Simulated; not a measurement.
# CrO2H, r2SCANh: a self-consistent calculation at fixed positions

Program: an electronic-structure code (development build), plane waves with its own PAW datasets. The cell matches entry 9012133 of the Crystallography Open Database, at 0.992 times its volume per atom.

## Input

Lengths are in Å, energies in eV and positions fractional. Keys for the starting density, mixing and convergence are left out.

```yaml
crystal:
  lattice:
    - [2.976975, 0.0, 0.0]
    - [-1.488488, 2.57814, 0.0]
    - [0.0, -1.718757, 4.48125]
  atoms:
    - { symbol: Cr, position: [0.0, 0.0, 0.0], spin: 3.0 }
    - { symbol: O, position: [0.6, 0.2, 0.8], spin: 0.0 }
    - { symbol: O, position: [0.4091, 0.8182, 0.2273], spin: 0.0 }
    - { symbol: H, position: [0.4868, 0.9736, 0.4604], spin: 0.0 }
kpoints:
  mp_grid: { grid: [4, 5, 2], shift: [0, 0, 0] }
magnetization:
  spin_polarized: true
scf:
  occupations: { method: fermi_dirac }
hamiltonian:
  pseudopotentials: { kind: paw }
  xc: r2scanh
basis:
  ecutwfc: 500
```

## Result

The hybrid ran on the mesh above. Its free energy and density were then corrected to a 7×7×4 mesh, by adding the change that an r2SCAN run showed between the two meshes.

- Free energy: -4537.4477 eV per cell, -1134.3619 eV per atom (its zero depends on the PAW datasets)
- Valence electrons: 27
- Spin: collinear
- Total spin moment of the cell: about 3.0 μB

Electrons near each atom are the smooth valence density's integral over a sphere (radii in Å: Cr 1.40, O 0.95, H 0.66). The spheres may overlap, only waves up to 11 Å⁻¹ are summed, and the values aren't ionic charges. The spin moments are the program's own, from other spheres that don't overlap.

| Atom | Electrons | Spin moment, μB |
|---|---|---|
| Cr 1 | 14.24 | 2.42 |
| O 2 | 5.84 | 0.02 |
| O 3 | 5.95 | 0.01 |
| H 4 | 0.89 | 0.01 |

Long-wave Fourier components of the smooth valence density, as the integral over the cell of the density times exp(-iG·r), in electrons:

| h k l | d, Å | Re | Im |
|---|---|---|---|
| 0 0 1 | 4.481 | 13.0 | -0.35 |
| 1 -1 0 | 2.532 | 1.23 | -0.17 |
| 0 1 -1 | 2.532 | 1.23 | -0.17 |
| 1 0 0 | 2.532 | 1.23 | 0.17 |
| 1 0 -1 | 2.407 | 11.1 | 0.11 |
| 1 -1 1 | 2.407 | 11.1 | -0.11 |
| 0 1 0 | 2.407 | 11.1 | -0.11 |
| 0 0 2 | 2.241 | 1.48 | 1.24 |
| 0 1 -2 | 2.046 | 2.49 | -0.67 |
| 1 -1 -1 | 2.046 | 2.49 | -0.67 |
| 1 0 1 | 2.046 | 2.49 | 0.67 |
| 1 0 -2 | 1.861 | 11.3 | 0.93 |
| 1 -1 2 | 1.861 | 11.3 | -0.93 |
| 0 1 1 | 1.861 | 11.3 | -0.93 |

This state isn't known to be the ground state. The atoms' spin moments are those before the correction to the finer mesh. A hybrid can settle in a wrong state on a partly filled d or f shell, so these values are doubtful.
